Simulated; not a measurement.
# O8KSrCo4, r2SCAN: a self-consistent calculation at fixed positions

Program: an electronic-structure code (development build), plane waves with its own PAW datasets. The cell is a known structure type with other elements put in, then strained and with its atoms displaced. It was generated, and needn't be a real material.

## Input

Lengths are in Å, energies in eV and positions fractional. Keys for the starting density, mixing and convergence are left out.

```yaml
crystal:
  lattice:
    - [5.506232, 0.02334, -0.014224]
    - [-2.732903, 4.695961, 0.059909]
    - [-0.021201, 0.090873, 8.126395]
  atoms:
    - { symbol: O, position: [0.32984, 0.661384, 0.995294] }
    - { symbol: O, position: [0.665399, 0.337394, 0.998609] }
    - { symbol: K, position: [0.004301, 0.00718, 0.99871] }
    - { symbol: O, position: [0.354001, 0.006835, 0.304965] }
    - { symbol: O, position: [0.996033, 0.341618, 0.302979] }
    - { symbol: O, position: [0.652513, 0.659486, 0.299133] }
    - { symbol: O, position: [0.999039, 0.646173, 0.711525] }
    - { symbol: O, position: [0.665483, 0.008964, 0.698657] }
    - { symbol: O, position: [0.346502, 0.340608, 0.702525] }
    - { symbol: Sr, position: [0.995813, 0.993476, 0.498243] }
    - { symbol: Co, position: [0.32828, 0.666205, 0.223677], spin: 3.0 }
    - { symbol: Co, position: [0.330149, 0.661443, 0.773028], spin: -3.0 }
    - { symbol: Co, position: [0.668955, 0.345954, 0.776368], spin: 3.0 }
    - { symbol: Co, position: [0.66377, 0.320373, 0.226731], spin: -3.0 }
kpoints:
  mp_grid: { grid: [4, 4, 3], shift: [0.5, 0.0, 0.0] }
magnetization:
  spin_polarized: true
scf:
  occupations: { method: fermi_dirac }
hamiltonian:
  pseudopotentials: { kind: paw }
  xc: r2scan
basis:
  ecutwfc: 500
```

## Result

- Free energy: -30172.5235 eV per cell, -2155.1802 eV per atom (its zero depends on the PAW datasets)
- Energy extrapolated to zero smearing: -30172.4021 eV per cell
- Valence electrons: 135
- k-points at the start of the run: 24
- Spin: collinear
- Total spin moment of the cell: about 0.3 μB

Electrons near each atom are the smooth valence density's integral over a sphere (radii in Å: O 0.95, K 1.40, Sr 1.40, Co 1.39). The spheres may overlap, only waves up to 11 Å⁻¹ are summed, and the values aren't ionic charges. The spin moments are the program's own, from other spheres that don't overlap.

| Atom | Electrons | Spin moment, μB |
|---|---|---|
| O 1 | 5.65 | -0.04 |
| O 2 | 5.65 | 0.09 |
| K 3 | 7.85 | 0.00 |
| O 4 | 5.68 | -0.07 |
| O 5 | 5.67 | 0.01 |
| O 6 | 5.63 | 0.04 |
| O 7 | 5.71 | 0.07 |
| O 8 | 5.63 | 0.05 |
| O 9 | 5.67 | 0.05 |
| Sr 10 | 8.06 | 0.00 |
| Co 11 | 17.05 | 2.62 |
| Co 12 | 17.23 | -2.58 |
| Co 13 | 17.40 | 2.68 |
| Co 14 | 17.20 | -2.59 |

Long-wave Fourier components of the smooth valence density, as its integral over the cell times exp(-iG·r), in electrons:

| h k l | d, Å | Re | Im |
|---|---|---|---|
| 0 0 1 | 8.125 | 10.4 | 0.39 |
| 1 0 0 | 4.771 | -21.6 | 0.06 |
| 1 -1 0 | 4.735 | -22.3 | 0.19 |
| 0 1 0 | 4.707 | -22.6 | -1.03 |
| 1 0 1 | 4.126 | -8.64 | 0.19 |
| 1 -1 -1 | 4.120 | -9.57 | -1.96 |
| 0 1 1 | 4.113 | -10.7 | -2.75 |
| 1 0 -1 | 4.102 | -8.58 | -1.36 |
| 1 -1 1 | 4.063 | -7.97 | 1.45 |
| 0 0 2 | 4.062 | -55.4 | 1.71 |
| 0 1 -1 | 4.034 | -9.08 | 2.68 |
| 0 1 2 | 3.110 | 30.6 | -0.47 |
| 1 -1 -2 | 3.108 | 29.3 | -0.16 |
| 1 0 2 | 3.103 | 29.0 | 0.20 |

This state isn't known to be the ground state.
